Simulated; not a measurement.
# V2Ti4O8, PBE +U: a self-consistent calculation at fixed positions

Program: an electronic-structure code (development build), plane waves with its own PAW datasets. The cell is a known structure type with other elements put in, at an estimated volume. It was generated, and needn't be a real material.

## Input

Lengths are in Å, energies in eV and positions fractional. Keys for the starting density, mixing and convergence are left out.

```yaml
crystal:
  lattice:
    - [0.0, 4.03724525, 4.03724525]
    - [4.03724525, 0.0, 4.03724525]
    - [4.03724525, 4.03724525, 0.0]
  atoms:
    - { symbol: V, position: [0.125, 0.125, 0.125], spin: 2.0 }
    - { symbol: V, position: [0.875, 0.875, 0.875], spin: 2.0 }
    - { symbol: Ti, position: [0.5, 0.5, 0.5], spin: 1.0 }
    - { symbol: Ti, position: [0.0, 0.5, 0.5], spin: 1.0 }
    - { symbol: Ti, position: [0.5, 0.5, 0.0], spin: 1.0 }
    - { symbol: Ti, position: [0.5, 0.0, 0.5], spin: 1.0 }
    - { symbol: O, position: [0.2642, 0.2642, 0.2642], spin: 0.0 }
    - { symbol: O, position: [0.2926, 0.7358, 0.7358], spin: 0.0 }
    - { symbol: O, position: [0.2642, 0.2642, 0.7074], spin: 0.0 }
    - { symbol: O, position: [0.7358, 0.2926, 0.7358], spin: 0.0 }
    - { symbol: O, position: [0.7074, 0.2642, 0.2642], spin: 0.0 }
    - { symbol: O, position: [0.7358, 0.7358, 0.7358], spin: 0.0 }
    - { symbol: O, position: [0.2642, 0.7074, 0.2642], spin: 0.0 }
    - { symbol: O, position: [0.7358, 0.7358, 0.2926], spin: 0.0 }
kpoints:
  mp_grid: { grid: [4, 4, 4], shift: [0.0, 0.0, 0.0] }
magnetization:
  spin_polarized: true
scf:
  occupations: { method: fermi_dirac }
  lower_state_search: full
hamiltonian:
  pseudopotentials: { kind: paw }
  xc: pbe
  hubbard:
    projectors: all-electron-ortho-atomic
    sites:
      - { species: Ti, l: d, u_eff: 5.73 }
      - { species: V, l: d, u_eff: 2.84 }
basis:
  ecutwfc: 420
```

## Result

- Free energy: -20351.5230 eV per cell, -1453.6802 eV per atom (its zero depends on the PAW datasets)
- Energy extrapolated to zero smearing: -20351.5210 eV per cell
- Valence electrons: 122
- k-points at the start of the run: 36 (the crystal's symmetry wasn't imposed)
- Spin: collinear
- Total spin moment of the cell: about 6.0 μB

Electrons near each atom are the smooth valence density's integral over a sphere (radii in Å: V 1.40, Ti 1.40, O 0.95). The spheres may overlap, only waves up to 11 Å⁻¹ are summed, and the values aren't ionic charges. The spin moments are the program's own, from other spheres that don't overlap.

| Atom | Electrons | Spin moment, μB |
|---|---|---|
| V 1 | 12.84 | 1.98 |
| V 2 | 12.84 | 1.98 |
| Ti 3 | 12.73 | 0.68 |
| Ti 4 | 12.71 | -0.60 |
| Ti 5 | 12.74 | -0.60 |
| Ti 6 | 12.74 | 0.69 |
| O 7 | 6.00 | 0.02 |
| O 8 | 6.00 | 0.03 |
| O 9 | 6.00 | 0.01 |
| O 10 | 6.00 | 0.00 |
| O 11 | 6.00 | 0.02 |
| O 12 | 6.00 | 0.02 |
| O 13 | 6.00 | -0.01 |
| O 14 | 6.00 | 0.00 |

Long-wave Fourier components of the smooth valence density, as its integral over the cell times exp(-iG·r), in electrons:

| h k l | d, Å | Re | Im |
|---|---|---|---|
| 0 0 1 | 4.662 | -9.75 | 0.03 |
| 0 1 0 | 4.662 | -9.74 | -0.03 |
| 1 0 0 | 4.662 | -9.60 | -0.01 |
| 1 1 1 | 4.662 | 9.65 | 0.01 |
| 0 1 1 | 4.037 | -0.08 | 0.00 |
| 1 0 1 | 4.037 | 0.05 | 0.01 |
| 0 1 -1 | 2.855 | 17.2 | -0.11 |
| 1 0 -1 | 2.855 | 17.3 | -0.06 |
| 1 1 2 | 2.855 | -17.3 | -0.03 |
| 1 2 1 | 2.855 | -17.2 | 0.07 |
| 1 -1 0 | 2.855 | 17.3 | 0.04 |
| 2 1 1 | 2.855 | -17.4 | 0.03 |
| 0 1 2 | 2.435 | -20.9 | -0.06 |
| 0 2 1 | 2.435 | -21.0 | 0.08 |

This state isn't known to be the ground state.
